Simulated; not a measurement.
# B3N6NaSr4, r2SCAN: a self-consistent calculation at fixed positions

Program: an electronic-structure code (development build), plane waves with its own PAW datasets. The cell is a known structure type with other elements put in, at an estimated volume, with no exact symmetry. It was generated, and needn't be a real material.

## Input

Lengths are in Å, energies in eV and positions fractional. Keys for the starting density, mixing and convergence are left out.

```yaml
crystal:
  lattice:
    - [-3.90215707, 3.80703181, 3.7863803]
    - [3.8685853, -3.8083151, 3.75409284]
    - [3.80723689, 3.71339493, -3.78766461]
  atoms:
    - { symbol: B, position: [0.000694, 0.493469, 0.500969] }
    - { symbol: B, position: [0.498344, 0.999969, 0.495543] }
    - { symbol: B, position: [0.509462, 0.500561, 0.996302] }
    - { symbol: "N", position: [0.009196, 0.326714, 0.330248] }
    - { symbol: "N", position: [0.323739, 0.997459, 0.325506] }
    - { symbol: "N", position: [0.009093, 0.680837, 0.680556] }
    - { symbol: "N", position: [0.679983, 0.004931, 0.686099] }
    - { symbol: "N", position: [0.325157, 0.318117, 0.994945] }
    - { symbol: "N", position: [0.673834, 0.675761, 0.992416] }
    - { symbol: Na, position: [0.001841, 0.999072, 0.001567] }
    - { symbol: Sr, position: [0.499111, 0.497691, 0.49974] }
    - { symbol: Sr, position: [0.508504, 0.997776, 0.000902] }
    - { symbol: Sr, position: [0.99815, 0.002753, 0.489796] }
    - { symbol: Sr, position: [0.005298, 0.50391, 0.996349] }
kpoints:
  mp_grid: { grid: [4, 4, 4], shift: [0.0, 0.5, 0.0] }
magnetization:
  spin_polarized: false
scf:
  occupations: { method: fermi_dirac, width: 0.0936 }
  lower_state_search: "off"
hamiltonian:
  pseudopotentials: { kind: paw }
  xc: r2scan
basis:
  ecutwfc: 500
```

## Result

- Free energy: -18504.8690 eV per cell, -1321.7764 eV per atom (its zero depends on the PAW datasets)
- Energy extrapolated to zero smearing: -18504.8690 eV per cell
- Valence electrons: 88
- k-points at the start of the run: 32
- Spin: not polarised

Electrons near each atom are the smooth valence density's integral over a sphere (radii in Å: B 1.15, N 1.02, Na 1.40, Sr 1.40). The spheres may overlap, only waves up to 11 Å⁻¹ are summed, and the values aren't ionic charges.

| Atom | Electrons |
|---|---|
| B 1 | 4.34 |
| B 2 | 4.49 |
| B 3 | 4.47 |
| N 4 | 5.13 |
| N 5 | 5.18 |
| N 6 | 5.06 |
| N 7 | 5.05 |
| N 8 | 5.05 |
| N 9 | 5.18 |
| Na 10 | 8.51 |
| Sr 11 | 8.05 |
| Sr 12 | 8.05 |
| Sr 13 | 8.05 |
| Sr 14 | 8.04 |

Long-wave Fourier components of the smooth valence density, as its integral over the cell times exp(-iG·r), in electrons:

| h k l | d, Å | Re | Im |
|---|---|---|---|
| 1 -1 0 | 5.439 | 6.77 | 0.54 |
| 1 0 -1 | 5.402 | 6.73 | 0.95 |
| 0 1 0 | 5.355 | 7.00 | -0.04 |
| 0 1 -1 | 5.325 | 7.06 | 1.57 |
| 1 0 0 | 5.323 | 6.78 | -0.31 |
| 0 0 1 | 5.305 | 6.97 | 0.27 |
| 1 -1 -1 | 3.837 | 0.45 | 0.34 |
| 1 1 -1 | 3.770 | 0.44 | 0.76 |
| 1 -1 1 | 3.759 | 0.43 | -0.60 |
| 2 -1 -1 | 3.148 | -6.14 | 0.20 |
| 1 -2 0 | 3.130 | -5.70 | 0.69 |
| 2 -1 0 | 3.111 | -5.87 | 0.36 |
| 2 0 -1 | 3.107 | -5.62 | -0.68 |
| 1 -2 1 | 3.103 | -5.04 | 0.23 |

This state isn't known to be the ground state.
